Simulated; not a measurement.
# Ge4Al2Be4, r2SCAN: a self-consistent calculation at fixed positions

Program: an electronic-structure code (development build), plane waves with its own PAW datasets. The cell is a known structure type with other elements put in, then strained and with its atoms displaced. It was generated, and needn't be a real material.

## Input

Lengths are in Å, energies in eV and positions fractional. Keys for the starting density, mixing and convergence are left out.

```yaml
crystal:
  lattice:
    - [3.775671, 0.011322, 0.020223]
    - [0.011322, 3.803546, 0.011102]
    - [0.049904, 0.027397, 9.39537]
  atoms:
    - { symbol: Ge, position: [0.273633, 0.210619, 0.373016] }
    - { symbol: Ge, position: [0.735554, 0.72429, 0.621904] }
    - { symbol: Al, position: [0.219374, 0.257162, 0.7548] }
    - { symbol: Al, position: [0.704763, 0.716706, 0.245964] }
    - { symbol: Be, position: [0.245775, 0.201413, 0.113558] }
    - { symbol: Be, position: [0.719197, 0.750451, 0.904531] }
    - { symbol: Ge, position: [0.735762, 0.245171, 0.998827] }
    - { symbol: Ge, position: [0.226934, 0.763314, 0.999118] }
    - { symbol: Be, position: [0.767055, 0.301383, 0.501296] }
    - { symbol: Be, position: [0.233603, 0.710807, 0.491318] }
kpoints:
  mp_grid: { grid: [5, 5, 2], shift: [0.5, 0.5, 0.0] }
magnetization:
  spin_polarized: false
scf:
  occupations: { method: fermi_dirac }
  lower_state_search: "off"
hamiltonian:
  pseudopotentials: { kind: paw }
  xc: r2scan
basis:
  ecutwfc: 500
```

## Result

- Free energy: -18659.2936 eV per cell, -1865.9294 eV per atom (its zero depends on the PAW datasets)
- Energy extrapolated to zero smearing: -18659.2677 eV per cell
- Valence electrons: 70
- k-points at the start of the run: 26
- Spin: not polarised

Electrons near each atom are the smooth valence density's integral over a sphere (radii in Å: Ge 1.40, Al 1.40, Be 1.31). The spheres may overlap, only waves up to 11 Å⁻¹ are summed, and the values aren't ionic charges.

| Atom | Electrons |
|---|---|
| Ge 1 | 13.35 |
| Ge 2 | 13.33 |
| Al 3 | 1.78 |
| Al 4 | 1.82 |
| Be 5 | 2.57 |
| Be 6 | 2.70 |
| Ge 7 | 13.62 |
| Ge 8 | 13.65 |
| Be 9 | 2.36 |
| Be 10 | 2.23 |

Long-wave Fourier components of the smooth valence density, as its integral over the cell times exp(-iG·r), in electrons:

| h k l | d, Å | Re | Im |
|---|---|---|---|
| 0 0 1 | 9.395 | 7.16 | -0.37 |
| 0 0 2 | 4.697 | 23.8 | 0.36 |
| 0 1 0 | 3.803 | 1.67 | 0.21 |
| 1 0 0 | 3.776 | -2.08 | 0.12 |
| 0 1 1 | 3.533 | -12.7 | -3.41 |
| 0 1 -1 | 3.518 | 15.3 | 2.76 |
| 1 0 1 | 3.516 | -12.3 | 0.55 |
| 1 0 -1 | 3.490 | 16.4 | -0.91 |
| 0 0 3 | 3.132 | 31.9 | 1.06 |
| 0 1 2 | 2.964 | 18.5 | 4.50 |
| 1 0 2 | 2.958 | 18.7 | 0.16 |
| 0 1 -2 | 2.948 | -16.9 | -2.98 |
| 1 0 -2 | 2.928 | -17.3 | 1.48 |
| 1 1 0 | 2.688 | -0.13 | -1.98 |

This state isn't known to be the ground state.
